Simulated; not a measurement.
# Ba3Ga2Al2, PBE: a self-consistent calculation at fixed positions

Program: an electronic-structure code (development build), plane waves with its own PAW datasets. The cell is a known structure type with other elements put in, then strained and with its atoms displaced. It was generated, and needn't be a real material.

## Input

Lengths are in Å, energies in eV and positions fractional. Keys for the starting density, mixing and convergence are left out.

```yaml
crystal:
  lattice:
    - [-0.132477, -0.098191, 5.21566]
    - [4.371072, -0.067925, -0.109611]
    - [2.093676, 10.026587, -2.851732]
  atoms:
    - { symbol: Ba, position: [0.023387, 0.498334, 0.991177] }
    - { symbol: Ga, position: [0.360781, 0.64681, 0.734097] }
    - { symbol: Ga, position: [0.677555, 0.367777, 0.273296] }
    - { symbol: Al, position: [0.427645, 0.047181, 0.870408] }
    - { symbol: Al, position: [0.552358, 0.913145, 0.126035] }
    - { symbol: Ba, position: [0.18955, 0.819011, 0.378259] }
    - { symbol: Ba, position: [0.801086, 0.178474, 0.626569] }
kpoints:
  mp_grid: { grid: [4, 4, 2], shift: [0.5, 0.0, 0.5] }
magnetization:
  spin_polarized: false
scf:
  occupations: { method: fermi_dirac, width: 0.016 }
  lower_state_search: "off"
hamiltonian:
  pseudopotentials: { kind: paw }
  xc: pbe
basis:
  ecutwfc: 420
```

## Result

- Free energy: -26491.4024 eV per cell, -3784.4861 eV per atom (its zero depends on the PAW datasets)
- Energy extrapolated to zero smearing: -26491.3997 eV per cell
- Valence electrons: 62
- k-points at the start of the run: 16
- Spin: not polarised

Electrons near each atom are the smooth valence density's integral over a sphere (radii in Å: Ba 1.40, Ga 1.40, Al 1.40). The spheres may overlap, only waves up to 11 Å⁻¹ are summed, and the values aren't ionic charges.

| Atom | Electrons |
|---|---|
| Ba 1 | 7.39 |
| Ga 2 | 12.02 |
| Ga 3 | 11.95 |
| Al 4 | 2.08 |
| Al 5 | 2.02 |
| Ba 6 | 7.37 |
| Ba 7 | 7.37 |

Long-wave Fourier components of the smooth valence density, as its integral over the cell times exp(-iG·r), in electrons:

| h k l | d, Å | Re | Im |
|---|---|---|---|
| 0 0 1 | 10.002 | -3.12 | 0.80 |
| 1 0 -1 | 5.088 | -8.73 | 0.46 |
| 0 0 2 | 5.001 | -15.5 | 1.72 |
| 1 0 0 | 4.993 | -4.58 | 0.42 |
| 0 1 0 | 4.294 | -12.1 | 0.97 |
| 0 1 1 | 4.236 | -14.0 | 1.00 |
| 1 0 -2 | 4.184 | 9.80 | -3.23 |
| 1 0 1 | 4.029 | 13.5 | -3.47 |
| 0 1 -1 | 3.708 | 4.22 | -0.30 |
| 0 1 2 | 3.599 | 4.10 | -1.77 |
| 1 -1 -1 | 3.433 | 22.0 | 0.29 |
| 0 0 3 | 3.334 | 15.7 | -0.12 |
| 1 1 0 | 3.264 | 21.3 | -2.66 |
| 1 -1 0 | 3.247 | -16.0 | 1.00 |

This state isn't known to be the ground state.
